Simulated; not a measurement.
# Mg2Na4Pb2, PBE: a self-consistent calculation at fixed positions

Program: an electronic-structure code (development build), plane waves with its own PAW datasets. The cell is a crystal's, with a point defect. It was generated, and needn't be a real material.

## Input

Lengths are in Å, energies in eV and positions fractional. Keys for the starting density, mixing and convergence are left out.

```yaml
crystal:
  lattice:
    - [5.338555, -0.06623, 0.07103]
    - [-2.726634, 4.380281, -0.062541]
    - [0.141378, -0.062116, 10.391815]
  atoms:
    - { symbol: Mg, position: [0.368391, 0.683003, 0.580143] }
    - { symbol: Na, position: [0.674222, 0.334775, 0.084831] }
    - { symbol: Na, position: [0.3276, 0.662441, 0.922565] }
    - { symbol: Na, position: [0.678183, 0.332362, 0.435027] }
    - { symbol: Na, position: [0.992239, 0.983504, 0.251399] }
    - { symbol: Mg, position: [0.005774, 0.007285, 0.735165] }
    - { symbol: Pb, position: [0.3373, 0.64057, 0.25434] }
    - { symbol: Pb, position: [0.671349, 0.345951, 0.742799] }
kpoints:
  mp_grid: { grid: [4, 4, 2], shift: [0.0, 0.5, 0.5] }
magnetization:
  spin_polarized: false
scf:
  occupations: { method: fermi_dirac }
  lower_state_search: "off"
hamiltonian:
  pseudopotentials: { kind: paw }
  xc: pbe
basis:
  ecutwfc: 420
```

## Result

- Free energy: -33606.5149 eV per cell, -4200.8144 eV per atom (its zero depends on the PAW datasets)
- Energy extrapolated to zero smearing: -33606.4591 eV per cell
- Valence electrons: 84
- k-points at the start of the run: 16
- Spin: not polarised

Electrons near each atom are the smooth valence density's integral over a sphere (radii in Å: Mg 1.40, Na 1.40, Pb 1.40). The spheres may overlap, only waves up to 11 Å⁻¹ are summed, and the values aren't ionic charges.

| Atom | Electrons |
|---|---|
| Mg 1 | 8.71 |
| Na 2 | 8.24 |
| Na 3 | 8.22 |
| Na 4 | 8.26 |
| Na 5 | 8.37 |
| Mg 6 | 8.81 |
| Pb 7 | 12.08 |
| Pb 8 | 12.09 |

Long-wave Fourier components of the smooth valence density, as its integral over the cell times exp(-iG·r), in electrons:

| h k l | d, Å | Re | Im |
|---|---|---|---|
| 0 0 1 | 10.389 | -3.18 | 1.62 |
| 0 0 2 | 5.194 | -20.5 | -3.73 |
| 1 -1 0 | 4.600 | -7.88 | 1.67 |
| 1 0 0 | 4.497 | -10.5 | 1.17 |
| 0 1 0 | 4.346 | -11.4 | 0.64 |
| 1 -1 1 | 4.252 | 5.06 | -0.76 |
| 1 -1 -1 | 4.161 | -6.09 | -0.15 |
| 1 0 1 | 4.152 | -3.28 | -1.41 |
| 1 0 -1 | 4.102 | 5.71 | -1.02 |
| 0 1 -1 | 4.026 | -5.19 | -1.37 |
| 0 1 1 | 3.993 | 3.51 | 0.98 |
| 1 -1 2 | 3.494 | -17.0 | -1.05 |
| 0 0 3 | 3.463 | 1.82 | 0.68 |
| 1 0 2 | 3.428 | -11.7 | 1.63 |

This state isn't known to be the ground state.
